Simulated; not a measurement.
# BaTl2Ge2, PBE: a self-consistent calculation at fixed positions

Program: an electronic-structure code (development build), plane waves with its own PAW datasets. The cell is a known structure type with other elements put in, then strained and with its atoms displaced. It was generated, and needn't be a real material.

## Input

Lengths are in Å, energies in eV and positions fractional. Keys for the starting density, mixing and convergence are left out.

```yaml
crystal:
  lattice:
    - [0.039789, 4.686819, 0.067517]
    - [5.013308, 0.039789, -0.094953]
    - [2.638578, 2.283646, -5.87419]
  atoms:
    - { symbol: Ba, position: [0.005244, 0.001032, 0.996596] }
    - { symbol: Tl, position: [0.746911, 0.239581, 0.505779] }
    - { symbol: Tl, position: [0.246033, 0.754376, 0.5036] }
    - { symbol: Ge, position: [0.378634, 0.381699, 0.239348] }
    - { symbol: Ge, position: [0.621754, 0.626594, 0.759382] }
kpoints:
  mp_grid: { grid: [4, 4, 3], shift: [0.5, 0.5, 0.0] }
magnetization:
  spin_polarized: false
scf:
  occupations: { method: fermi_dirac }
  lower_state_search: "off"
hamiltonian:
  pseudopotentials: { kind: paw }
  xc: pbe
basis:
  ecutwfc: 420
```

## Result

- Free energy: -37428.6075 eV per cell, -7485.7215 eV per atom (its zero depends on the PAW datasets)
- Energy extrapolated to zero smearing: -37428.5679 eV per cell
- Valence electrons: 64
- k-points at the start of the run: 24
- Spin: not polarised

Electrons near each atom are the smooth valence density's integral over a sphere (radii in Å: Ba 1.40, Tl 1.40, Ge 1.40). The spheres may overlap, only waves up to 11 Å⁻¹ are summed, and the values aren't ionic charges.

| Atom | Electrons |
|---|---|
| Ba 1 | 7.38 |
| Tl 2 | 11.38 |
| Tl 3 | 11.37 |
| Ge 4 | 12.77 |
| Ge 5 | 12.81 |

Long-wave Fourier components of the smooth valence density, as its integral over the cell times exp(-iG·r), in electrons:

| h k l | d, Å | Re | Im |
|---|---|---|---|
| 0 0 1 | 5.856 | -12.8 | 0.79 |
| 0 1 1 | 4.671 | -12.1 | 0.49 |
| 0 1 0 | 4.543 | -10.0 | 0.41 |
| 1 0 0 | 4.393 | -10.9 | -0.17 |
| 1 0 1 | 4.308 | -11.5 | -0.11 |
| 1 1 1 | 3.452 | 9.19 | -0.74 |
| 1 -1 0 | 3.393 | 9.12 | 0.35 |
| 0 1 2 | 3.138 | 16.5 | -0.11 |
| 1 0 -1 | 3.042 | 16.1 | -0.25 |
| 0 1 -1 | 3.023 | 15.3 | -0.51 |
| 1 -1 -1 | 2.997 | 18.5 | 0.31 |
| 1 1 2 | 2.981 | 18.8 | -0.26 |
| 1 1 0 | 2.966 | 17.7 | 0.40 |
| 1 0 2 | 2.958 | 15.6 | 0.10 |

This state isn't known to be the ground state.
